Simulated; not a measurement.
# Ca4I2P2, a composed functional: a self-consistent calculation at fixed positions

Program: an electronic-structure code (development build), plane waves with its own PAW datasets. The cell is strained, with displaced atoms. It was generated, and needn't be a real material.

## Input

Lengths are in Å, energies in eV and positions fractional. Keys for the starting density, mixing and convergence are left out.

```yaml
crystal:
  lattice:
    - [6.477632, 3.808033, 0.140528]
    - [-2.130379, 3.758095, 0.03562]
    - [-2.054775, 1.366935, 7.396599]
  atoms:
    - { symbol: Ca, position: [0.140136, 0.642344, 0.678087] }
    - { symbol: Ca, position: [0.589035, 0.191761, 0.699329] }
    - { symbol: Ca, position: [0.386433, 0.789518, 0.313124] }
    - { symbol: Ca, position: [0.868733, 0.34014, 0.298791] }
    - { symbol: I, position: [0.992918, 0.018506, 0.996469] }
    - { symbol: I, position: [0.499723, 0.534511, 5.7e-05] }
    - { symbol: P, position: [0.251349, 0.221075, 0.497322] }
    - { symbol: P, position: [0.738669, 0.743043, 0.492855] }
kpoints:
  mp_grid: { grid: [3, 4, 3], shift: [0.5, 0.0, 0.5] }
magnetization:
  spin_polarized: false
scf:
  occupations: { method: fermi_dirac }
  lower_state_search: "off"
hamiltonian:
  pseudopotentials: { kind: paw }
  xc: { exchange: r2scan, correlation: pbe }
basis:
  ecutwfc: 500
```

## Result

- Free energy: -23873.6775 eV per cell, -2984.2097 eV per atom (its zero depends on the PAW datasets)
- Energy extrapolated to zero smearing: -23873.6774 eV per cell
- Valence electrons: 84
- k-points at the start of the run: 19
- Spin: not polarised

Electrons near each atom are the smooth valence density's integral over a sphere (radii in Å: Ca 1.40, I 1.40, P 1.39). The spheres may overlap, only waves up to 11 Å⁻¹ are summed, and the values aren't ionic charges.

| Atom | Electrons |
|---|---|
| Ca 1 | 8.42 |
| Ca 2 | 8.40 |
| Ca 3 | 8.44 |
| Ca 4 | 8.37 |
| I 5 | 15.15 |
| I 6 | 15.18 |
| P 7 | 4.64 |
| P 8 | 4.53 |

Long-wave Fourier components of the smooth valence density, as the integral over the cell of the density times exp(-iG·r), in electrons:

| h k l | d, Å | Re | Im |
|---|---|---|---|
| 1 0 0 | 7.450 | -2.86 | -0.70 |
| 0 0 1 | 7.398 | 9.14 | -0.18 |
| 1 0 -1 | 5.630 | -1.42 | 3.33 |
| 1 0 1 | 4.936 | 3.19 | 1.08 |
| 0 1 1 | 4.164 | 3.46 | 0.78 |
| 0 1 0 | 4.128 | -3.21 | 1.10 |
| 2 0 0 | 3.725 | 20.2 | 1.44 |
| 0 0 2 | 3.699 | 10.3 | 0.26 |
| 1 1 0 | 3.696 | 25.0 | -3.58 |
| 1 -1 -1 | 3.666 | 17.9 | 4.08 |
| 1 1 1 | 3.605 | 3.13 | -4.66 |
| 1 -1 0 | 3.531 | 5.06 | 4.80 |
| 2 0 -1 | 3.517 | 4.91 | -0.04 |
| 1 0 -2 | 3.500 | 3.19 | 0.32 |

This state isn't known to be the ground state.
